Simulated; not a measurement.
# LaSi2In2, r2SCAN: a self-consistent calculation at fixed positions

Program: an electronic-structure code (development build), plane waves with its own PAW datasets. The cell is a known structure type with other elements put in, at an estimated volume. It was generated, and needn't be a real material.

## Input

Lengths are in Å, energies in eV and positions fractional. Keys for the starting density, mixing and convergence are left out.

```yaml
crystal:
  lattice:
    - [0.0, 4.47547, 0.0]
    - [4.47547, 0.0, 0.0]
    - [2.237735, 2.237735, -5.61383]
  atoms:
    - { symbol: La, position: [0.0, 0.0, 0.0] }
    - { symbol: Si, position: [0.38, 0.38, 0.24] }
    - { symbol: Si, position: [0.62, 0.62, 0.76] }
    - { symbol: In, position: [0.75, 0.25, 0.5] }
    - { symbol: In, position: [0.25, 0.75, 0.5] }
kpoints:
  mp_grid: { grid: [4, 4, 3], shift: [0.0, 0.0, 0.5] }
magnetization:
  spin_polarized: false
scf:
  occupations: { method: fermi_dirac }
  lower_state_search: "off"
hamiltonian:
  pseudopotentials: { kind: paw }
  xc: r2scan
basis:
  ecutwfc: 500
```

## Result

- Free energy: -18767.1148 eV per cell, -3753.4230 eV per atom (its zero depends on the PAW datasets)
- Energy extrapolated to zero smearing: -18767.0757 eV per cell
- Valence electrons: 45
- k-points at the start of the run: 17
- Spin: not polarised

Electrons near each atom are the smooth valence density's integral over a sphere (radii in Å: La 1.40, Si 1.40, In 1.40). The spheres may overlap, only waves up to 11 Å⁻¹ are summed, and the values aren't ionic charges.

| Atom | Electrons |
|---|---|
| La 1 | 8.15 |
| Si 2 | 3.34 |
| Si 3 | 3.34 |
| In 4 | 11.66 |
| In 5 | 11.66 |

Long-wave Fourier components of the smooth valence density, as its integral over the cell times exp(-iG·r), in electrons:

| h k l | d, Å | Re | Im |
|---|---|---|---|
| 0 0 1 | 5.614 | -13.5 | 0.00 |
| 0 1 0 | 4.157 | 3.04 | 0.00 |
| 0 1 1 | 4.157 | 3.05 | 0.00 |
| 1 0 0 | 4.157 | 3.04 | 0.00 |
| 1 0 1 | 4.157 | 3.05 | 0.00 |
| 1 1 1 | 3.165 | -9.07 | 0.00 |
| 1 -1 0 | 3.165 | -9.09 | 0.00 |
| 0 1 2 | 2.871 | 4.86 | 0.00 |
| 0 1 -1 | 2.871 | 4.85 | 0.00 |
| 1 0 2 | 2.871 | 4.86 | 0.00 |
| 1 0 -1 | 2.871 | 4.85 | 0.00 |
| 0 0 2 | 2.807 | 15.9 | 0.00 |
| 1 1 0 | 2.757 | 17.4 | 0.00 |
| 1 1 2 | 2.757 | 17.4 | 0.00 |

This state isn't known to be the ground state.
